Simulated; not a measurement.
# Ni4Zr4Ge4, a composed functional: a self-consistent calculation at fixed positions

Program: an electronic-structure code (development build), plane waves with its own PAW datasets. The cell is a slab in vacuum. It was generated, and needn't be a real material.

## Input

Lengths are in Å, energies in eV and positions fractional. Keys for the starting density, mixing and convergence are left out.

```yaml
crystal:
  lattice:
    - [7.554072, 0.0, 0.0]
    - [-0.035065, 6.392382, 0.0]
    - [0.0, 0.0, 19.1926951]
  atoms:
    - { symbol: Ni, position: [0.068577, 0.145562, 0.44373716] }
    - { symbol: Ni, position: [0.549075, 0.364115, 0.55712317] }
    - { symbol: Ni, position: [0.438735, 0.63881, 0.44648567] }
    - { symbol: Ni, position: [0.932622, 0.840779, 0.55269059] }
    - { symbol: Zr, position: [0.692304, 0.033008, 0.44724504] }
    - { symbol: Zr, position: [0.175737, 0.465857, 0.54867427] }
    - { symbol: Zr, position: [0.818404, 0.516986, 0.44817925] }
    - { symbol: Zr, position: [0.299987, 0.955467, 0.55686346] }
    - { symbol: Ge, position: [0.372971, 0.251818, 0.44379203] }
    - { symbol: Ge, position: [0.889464, 0.243401, 0.5511938] }
    - { symbol: Ge, position: [0.120207, 0.769948, 0.44287683] }
    - { symbol: Ge, position: [0.604165, 0.722966, 0.55425907] }
kpoints:
  mp_grid: { grid: [3, 3, 1], shift: [0.5, 0.0, 0.0] }
magnetization:
  spin_polarized: false
scf:
  occupations: { method: fermi_dirac, width: 0.0766 }
  lower_state_search: "off"
hamiltonian:
  pseudopotentials: { kind: paw }
  xc: { exchange: pbe, correlation: pbe }
efield:
  axis: 3
  dipole_correction: true
  amplitude: -0.188
basis:
  ecutwfc: 420
```

## Result

- Free energy: -57269.8865 eV per cell, -4772.4905 eV per atom (its zero depends on the PAW datasets)
- Energy extrapolated to zero smearing: -57269.7161 eV per cell
- Valence electrons: 176
- k-points at the start of the run: 5
- Spin: not polarised

Electrons near each atom are the smooth valence density's integral over a sphere (radii in Å: Ni 1.38, Zr 1.40, Ge 1.40). The spheres may overlap, only waves up to 11 Å⁻¹ are summed, and the values aren't ionic charges.

| Atom | Electrons |
|---|---|
| Ni 1 | 17.55 |
| Ni 2 | 17.42 |
| Ni 3 | 17.45 |
| Ni 4 | 17.45 |
| Zr 5 | 9.86 |
| Zr 6 | 9.96 |
| Zr 7 | 9.92 |
| Zr 8 | 9.88 |
| Ge 9 | 12.98 |
| Ge 10 | 13.08 |
| Ge 11 | 13.01 |
| Ge 12 | 13.04 |

Long-wave Fourier components of the smooth valence density, as its integral over the cell times exp(-iG·r), in electrons:

| h k l | d, Å | Re | Im |
|---|---|---|---|
| 0 0 1 | 19.193 | -164 | -0.50 |
| 0 0 2 | 9.596 | 130 | 0.84 |
| 1 0 0 | 7.554 | 1.20 | -3.37 |
| 1 0 1 | 7.029 | -9.50 | 1.77 |
| 1 0 -1 | 7.029 | 6.93 | 4.14 |
| 0 0 3 | 6.398 | -82.7 | -0.88 |
| 0 1 0 | 6.392 | -3.08 | 0.37 |
| 0 1 1 | 6.065 | 1.73 | -2.00 |
| 0 1 -1 | 6.065 | 4.30 | 1.17 |
| 1 0 2 | 5.936 | 16.9 | 0.10 |
| 1 0 -2 | 5.936 | -14.0 | -3.76 |
| 0 1 2 | 5.320 | -0.48 | 3.41 |
| 0 1 -2 | 5.320 | -5.11 | -2.34 |
| 1 -1 0 | 4.893 | 27.5 | -0.70 |

This state isn't known to be the ground state.
